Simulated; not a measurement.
# GaF2N2H4, r2SCAN: a self-consistent calculation at fixed positions

Program: an electronic-structure code (development build), plane waves with its own PAW datasets. The cell is a known structure type with other elements put in, then strained and with its atoms displaced. It was generated, and needn't be a real material.

## Input

Lengths are in Å, energies in eV and positions fractional. Keys for the starting density, mixing and convergence are left out.

```yaml
crystal:
  lattice:
    - [0.001153, 3.264811, 0.018472]
    - [5.342021, -1.630507, 0.071584]
    - [1.2908, -0.027107, -4.696389]
  atoms:
    - { symbol: Ga, position: [0.994743, 0.995068, 0.007207] }
    - { symbol: F, position: [0.883559, 0.762648, 0.752268] }
    - { symbol: F, position: [0.121481, 0.241412, 0.237876] }
    - { symbol: "N", position: [0.623211, 0.218485, 0.762642] }
    - { symbol: "N", position: [0.379902, 0.781522, 0.232924] }
    - { symbol: H, position: [0.628879, 0.218115, 0.567105] }
    - { symbol: H, position: [0.39675, 0.778194, 0.438269] }
    - { symbol: H, position: [0.699346, 0.400516, 0.766697] }
    - { symbol: H, position: [0.304694, 0.596229, 0.22417] }
kpoints:
  mp_grid: { grid: [6, 4, 4], shift: [0.5, 0.0, 0.0] }
magnetization:
  spin_polarized: false
scf:
  occupations: { method: cold, width: 0.1112 }
  lower_state_search: "off"
hamiltonian:
  pseudopotentials: { kind: paw }
  xc: r2scan
basis:
  ecutwfc: 500
```

## Result

- Free energy: -6244.7338 eV per cell, -693.8593 eV per atom (its zero depends on the PAW datasets)
- Energy extrapolated to zero smearing: -6244.7341 eV per cell
- Valence electrons: 41
- k-points at the start of the run: 48
- Spin: not polarised

Electrons near each atom are the smooth valence density's integral over a sphere (radii in Å: Ga 1.40, F 0.96, N 1.02, H 0.66). The spheres may overlap, only waves up to 11 Å⁻¹ are summed, and the values aren't ionic charges.

| Atom | Electrons |
|---|---|
| Ga 1 | 12.35 |
| F 2 | 6.70 |
| F 3 | 6.71 |
| N 4 | 5.28 |
| N 5 | 5.25 |
| H 6 | 1.08 |
| H 7 | 0.98 |
| H 8 | 1.02 |
| H 9 | 0.98 |

Long-wave Fourier components of the smooth valence density, as its integral over the cell times exp(-iG·r), in electrons:

| h k l | d, Å | Re | Im |
|---|---|---|---|
| 0 1 0 | 5.173 | 12.7 | 0.32 |
| 0 0 1 | 4.715 | 11.0 | -0.43 |
| 0 1 1 | 4.022 | 6.86 | -0.23 |
| 0 1 -1 | 3.118 | 12.1 | 0.30 |
| 1 0 0 | 3.117 | 11.0 | 0.30 |
| 1 -1 0 | 3.110 | 10.2 | 0.13 |
| 1 -1 -1 | 2.706 | -2.93 | 0.76 |
| 1 0 1 | 2.681 | -3.57 | -0.28 |
| 0 2 0 | 2.587 | -7.84 | 0.76 |
| 0 2 1 | 2.553 | 8.36 | 0.13 |
| 1 0 -1 | 2.526 | 20.5 | 0.14 |
| 1 -1 1 | 2.499 | 19.7 | -0.24 |
| 0 1 2 | 2.382 | 6.63 | -0.49 |
| 1 1 0 | 2.375 | 6.04 | 0.62 |

This state isn't known to be the ground state.
